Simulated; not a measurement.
# Se4Cu2Al2, PBE +U: a self-consistent calculation at fixed positions

Program: an electronic-structure code (development build), plane waves with its own PAW datasets. The cell matches entry 1542202 of the Crystallography Open Database, at 0.986 times its volume per atom.

## Input

Lengths are in Å, energies in eV and positions fractional. Keys for the starting density, mixing and convergence are left out.

```yaml
crystal:
  lattice:
    - [0.0, 5.591215, 0.0]
    - [5.591215, 0.0, 0.0]
    - [2.795607, 2.795607, -5.435931]
  atoms:
    - { symbol: Se, position: [0.375, 0.385, 0.75] }
    - { symbol: Se, position: [0.615, 0.125, 0.25] }
    - { symbol: Se, position: [0.875, 0.865, 0.75] }
    - { symbol: Se, position: [0.135, 0.625, 0.25] }
    - { symbol: Cu, position: [0.0, 0.0, 0.0], spin: 1, spin_axis: [0.92883, 0.36671, 0.05293] }
    - { symbol: Cu, position: [0.75, 0.25, 0.5], spin: 1, spin_axis: [0.1704, -0.62519, 0.76165] }
    - { symbol: Al, position: [0.5, 0.5, 0.0] }
    - { symbol: Al, position: [0.25, 0.75, 0.5] }
kpoints:
  mp_grid: { grid: [4, 4, 4], shift: [0.0, 0.0, 0.5] }
magnetization:
  noncollinear: true
  spin_orbit: false
scf:
  occupations: { method: fermi_dirac }
hamiltonian:
  pseudopotentials: { kind: paw }
  xc: pbe
  hubbard:
    projectors: all-electron-ortho-atomic
    sites: [{ species: Cu, l: d, u_eff: 1.89 }]
basis:
  ecutwfc: 420
```

## Result

- Free energy: -36206.2831 eV per cell, -4525.7854 eV per atom (its zero depends on the PAW datasets)
- Energy extrapolated to zero smearing: -36206.2831 eV per cell
- Valence electrons: 108
- k-points at the start of the run: 64
- Spin: spinor wavefunctions, with every site's spin moment under 0.01 μB

Electrons near each atom are the smooth valence density's integral over a sphere (radii in Å: Se 1.40, Cu 1.40, Al 1.40). The spheres may overlap, only waves up to 11 Å⁻¹ are summed, and the values aren't ionic charges.

| Atom | Electrons |
|---|---|
| Se 1 | 15.25 |
| Se 2 | 15.25 |
| Se 3 | 15.25 |
| Se 4 | 15.25 |
| Cu 5 | 18.58 |
| Cu 6 | 18.58 |
| Al 7 | 2.35 |
| Al 8 | 2.35 |

Eigenvalues of the Hubbard occupation matrices (spin and orbital together):

- Cu 5 3d: 0.98 0.98 0.98 0.98 0.98 0.98 0.99 0.99 0.99 0.99
- Cu 6 3d: 0.98 0.98 0.98 0.98 0.98 0.98 0.99 0.99 0.99 0.99

Long-wave Fourier components of the smooth valence density, as its integral over the cell times exp(-iG·r), in electrons:

| h k l | d, Å | Re | Im |
|---|---|---|---|
| 0 1 0 | 4.972 | 14.3 | -14.3 |
| 1 0 0 | 4.972 | 14.3 | 14.3 |
| 0 1 1 | 4.972 | 14.3 | 14.3 |
| 1 0 1 | 4.972 | 14.3 | -14.3 |
| 1 1 0 | 3.197 | 31.2 | 45.3 |
| 1 -1 1 | 3.197 | 31.2 | 45.3 |
| 1 -1 -1 | 3.197 | 31.2 | -45.3 |
| 1 1 2 | 3.197 | 31.2 | -45.3 |
| 0 1 -1 | 3.041 | 15.2 | 15.2 |
| 1 0 -1 | 3.041 | 15.2 | -15.2 |
| 0 1 2 | 3.041 | 15.2 | -15.2 |
| 1 0 2 | 3.041 | 15.2 | 15.2 |
| 0 2 1 | 2.796 | -12.5 | 0.00 |
| 2 0 1 | 2.796 | -12.5 | 0.00 |

This state isn't known to be the ground state.
